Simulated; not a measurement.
# Na4Mg2Si2, r2SCAN: a self-consistent calculation at fixed positions

Program: an electronic-structure code (development build), plane waves with its own PAW datasets. The cell is a known structure type with other elements put in, then strained and with its atoms displaced. It was generated, and needn't be a real material.

## Input

Lengths are in Å, energies in eV and positions fractional. Keys for the starting density, mixing and convergence are left out.

```yaml
crystal:
  lattice:
    - [4.503626, -0.156178, -0.013592]
    - [-2.387067, 4.208194, -0.115726]
    - [-0.027179, -0.28289, 9.635142]
  atoms:
    - { symbol: Na, position: [0.328954, 0.662484, 0.588915] }
    - { symbol: Na, position: [0.65611, 0.316109, 0.082466] }
    - { symbol: Na, position: [0.330105, 0.674165, 0.921113] }
    - { symbol: Na, position: [0.676744, 0.351136, 0.421794] }
    - { symbol: Mg, position: [0.017363, 0.002352, 0.243296] }
    - { symbol: Mg, position: [0.002499, 0.992331, 0.751663] }
    - { symbol: Si, position: [0.330088, 0.663128, 0.252421] }
    - { symbol: Si, position: [0.654448, 0.321345, 0.745725] }
kpoints:
  mp_grid: { grid: [5, 5, 2], shift: [0.0, 0.0, 0.5] }
magnetization:
  spin_polarized: false
scf:
  occupations: { method: gaussian, width: 0.0218 }
  lower_state_search: "off"
hamiltonian:
  pseudopotentials: { kind: paw }
  xc: r2scan
basis:
  ecutwfc: 500
```

## Result

- Free energy: -11085.6861 eV per cell, -1385.7108 eV per atom (its zero depends on the PAW datasets)
- Energy extrapolated to zero smearing: -11085.6861 eV per cell
- Valence electrons: 64
- k-points at the start of the run: 25
- Spin: not polarised

Electrons near each atom are the smooth valence density's integral over a sphere (radii in Å: Na 1.40, Mg 1.40, Si 1.40). The spheres may overlap, only waves up to 11 Å⁻¹ are summed, and the values aren't ionic charges.

| Atom | Electrons |
|---|---|
| Na 1 | 8.33 |
| Na 2 | 8.32 |
| Na 3 | 8.31 |
| Na 4 | 8.31 |
| Mg 5 | 8.97 |
| Mg 6 | 8.99 |
| Si 7 | 3.22 |
| Si 8 | 3.23 |

Long-wave Fourier components of the smooth valence density, as its integral over the cell times exp(-iG·r), in electrons:

| h k l | d, Å | Re | Im |
|---|---|---|---|
| 0 0 1 | 9.622 | 0.51 | 0.33 |
| 0 0 2 | 4.811 | -6.43 | -1.30 |
| 0 1 0 | 4.117 | -0.86 | 0.31 |
| 1 -1 0 | 4.063 | -1.51 | -1.54 |
| 0 1 -1 | 3.869 | 11.3 | -0.23 |
| 1 0 0 | 3.838 | -0.80 | -1.28 |
| 1 -1 1 | 3.772 | -9.54 | 0.00 |
| 1 -1 -1 | 3.715 | 8.65 | 0.65 |
| 0 1 1 | 3.707 | -7.49 | -0.11 |
| 1 0 -1 | 3.609 | -8.92 | -0.63 |
| 1 0 1 | 3.523 | 8.28 | -0.79 |
| 0 1 -2 | 3.224 | -19.5 | 0.33 |
| 0 0 3 | 3.207 | -0.26 | -0.09 |
| 1 -1 2 | 3.138 | -19.8 | 0.54 |

This state isn't known to be the ground state.
